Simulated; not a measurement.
# Sr2Al2F8, RPBE: a self-consistent calculation at fixed positions

Program: an electronic-structure code (development build), plane waves with its own PAW datasets. The cell is a known structure type with other elements put in, at an estimated volume. It was generated, and needn't be a real material.

## Input

Lengths are in Å, energies in eV and positions fractional. Keys for the starting density, mixing and convergence are left out.

```yaml
crystal:
  lattice:
    - [3.774864, 0.0, 0.0]
    - [1.887432, -7.812874, 0.0]
    - [0.0, 0.0, -5.506634]
  atoms:
    - { symbol: Sr, position: [0.3083, 0.3834, 0.75] }
    - { symbol: Sr, position: [0.6917, 0.6166, 0.25] }
    - { symbol: Al, position: [0.0822, 0.8356, 0.75] }
    - { symbol: Al, position: [0.9178, 0.1644, 0.25] }
    - { symbol: F, position: [0.1672, 0.6656, 0.4962] }
    - { symbol: F, position: [0.8328, 0.3344, 0.9962] }
    - { symbol: F, position: [0.8328, 0.3344, 0.5038] }
    - { symbol: F, position: [0.1672, 0.6656, 0.0038] }
    - { symbol: F, position: [0.0, 0.0, 0.0] }
    - { symbol: F, position: [0.0, 0.0, 0.5] }
    - { symbol: F, position: [0.5827, 0.8346, 0.75] }
    - { symbol: F, position: [0.4173, 0.1654, 0.25] }
kpoints:
  mp_grid: { grid: [5, 3, 3], shift: [0.5, 0.0, 0.0] }
magnetization:
  spin_polarized: false
scf:
  occupations: { method: fermi_dirac }
  lower_state_search: "off"
hamiltonian:
  pseudopotentials: { kind: paw }
  xc: rpbe
basis:
  ecutwfc: 420
```

## Result

- Free energy: -14679.4892 eV per cell, -1223.2908 eV per atom (its zero depends on the PAW datasets)
- Energy extrapolated to zero smearing: -14679.4247 eV per cell
- Valence electrons: 82
- k-points at the start of the run: 16
- Spin: not polarised

Electrons near each atom are the smooth valence density's integral over a sphere (radii in Å: Sr 1.40, Al 1.40, F 0.96). The spheres may overlap, only waves up to 11 Å⁻¹ are summed, and the values aren't ionic charges.

| Atom | Electrons |
|---|---|
| Sr 1 | 8.20 |
| Sr 2 | 8.20 |
| Al 3 | 3.41 |
| Al 4 | 3.41 |
| F 5 | 6.79 |
| F 6 | 6.79 |
| F 7 | 6.79 |
| F 8 | 6.79 |
| F 9 | 6.79 |
| F 10 | 6.79 |
| F 11 | 6.79 |
| F 12 | 6.79 |

Long-wave Fourier components of the smooth valence density, as its integral over the cell times exp(-iG·r), in electrons:

| h k l | d, Å | Re | Im |
|---|---|---|---|
| 0 1 0 | 7.813 | -3.87 | 0.00 |
| 0 1 1 | 4.501 | -3.53 | 0.00 |
| 0 1 -1 | 4.501 | 3.53 | 0.00 |
| 0 2 0 | 3.906 | -5.04 | 0.00 |
| 1 0 0 | 3.669 | 10.7 | 0.00 |
| 1 1 0 | 3.669 | 10.7 | 0.00 |
| 0 2 1 | 3.186 | -21.1 | 0.00 |
| 0 2 -1 | 3.186 | 21.1 | 0.00 |
| 1 2 0 | 3.057 | -2.67 | 0.00 |
| 1 -1 0 | 3.057 | -2.67 | 0.00 |
| 1 0 1 | 3.054 | 3.23 | 0.00 |
| 1 0 -1 | 3.054 | -3.23 | 0.00 |
| 1 1 1 | 3.054 | -3.23 | 0.00 |
| 1 1 -1 | 3.054 | 3.23 | 0.00 |

This state isn't known to be the ground state.
